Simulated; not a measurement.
# In2Ag2Se4, r2SCANh: a self-consistent calculation at fixed positions

Program: an electronic-structure code (development build), plane waves with its own PAW datasets. The cell matches entry 1542210 of the Crystallography Open Database, at 1.042 times its volume per atom.

## Input

Lengths are in Å, energies in eV and positions fractional. Keys for the starting density, mixing and convergence are left out.

```yaml
crystal:
  lattice:
    - [0.0, 6.173494, 0.0]
    - [6.173494, 0.0, 0.0]
    - [3.086747, 3.086747, -5.914998]
  atoms:
    - { symbol: In, position: [0.5, 0.5, 0.0] }
    - { symbol: In, position: [0.25, 0.75, 0.5] }
    - { symbol: Ag, position: [0.0, 0.0, 0.0] }
    - { symbol: Ag, position: [0.75, 0.25, 0.5] }
    - { symbol: Se, position: [0.375, 0.375, 0.75] }
    - { symbol: Se, position: [0.625, 0.125, 0.25] }
    - { symbol: Se, position: [0.875, 0.875, 0.75] }
    - { symbol: Se, position: [0.125, 0.625, 0.25] }
kpoints:
  mp_grid: { grid: [2, 2, 2], shift: [0, 0, 0] }
magnetization:
  spin_polarized: false
scf:
  occupations: { method: fermi_dirac }
hamiltonian:
  pseudopotentials: { kind: paw }
  xc: r2scanh
basis:
  ecutwfc: 500
```

## Result

The hybrid ran on the mesh above. Its free energy and density were then corrected to a 4×4×3 mesh, by adding the change that an r2SCAN run showed between the two meshes.

- Free energy: -48346.6896 eV per cell, -6043.3362 eV per atom (its zero depends on the PAW datasets)
- Valence electrons: 128
- k-points at the start of the run: 4
- Spin: not polarised

Electrons near each atom are the smooth valence density's integral over a sphere (radii in Å: In 1.40, Ag 1.40, Se 1.40). The spheres may overlap, only waves up to 11 Å⁻¹ are summed, and the values aren't ionic charges.

| Atom | Electrons |
|---|---|
| In 1 | 11.41 |
| In 2 | 11.41 |
| Ag 3 | 18.09 |
| Ag 4 | 18.09 |
| Se 5 | 15.08 |
| Se 6 | 15.08 |
| Se 7 | 15.08 |
| Se 8 | 15.08 |

Long-wave Fourier components of the smooth valence density, as its integral over the cell times exp(-iG·r), in electrons:

| h k l | d, Å | Re | Im |
|---|---|---|---|
| 0 1 0 | 5.473 | 6.01 | -6.01 |
| 0 1 1 | 5.473 | 6.01 | 6.01 |
| 1 0 0 | 5.473 | 6.01 | 6.01 |
| 1 0 1 | 5.473 | 6.01 | -6.01 |
| 1 1 0 | 3.512 | 44.9 | 47.8 |
| 1 1 2 | 3.512 | 44.9 | -47.8 |
| 1 -1 1 | 3.512 | 44.9 | 47.8 |
| 1 -1 -1 | 3.512 | 44.9 | -47.8 |
| 0 1 2 | 3.323 | 5.49 | -5.49 |
| 0 1 -1 | 3.323 | 5.49 | 5.49 |
| 1 0 2 | 3.323 | 5.49 | 5.49 |
| 1 0 -1 | 3.323 | 5.49 | -5.49 |
| 0 2 1 | 3.087 | -3.10 | 0.00 |
| 2 0 1 | 3.087 | -3.10 | 0.00 |

This state isn't known to be the ground state.
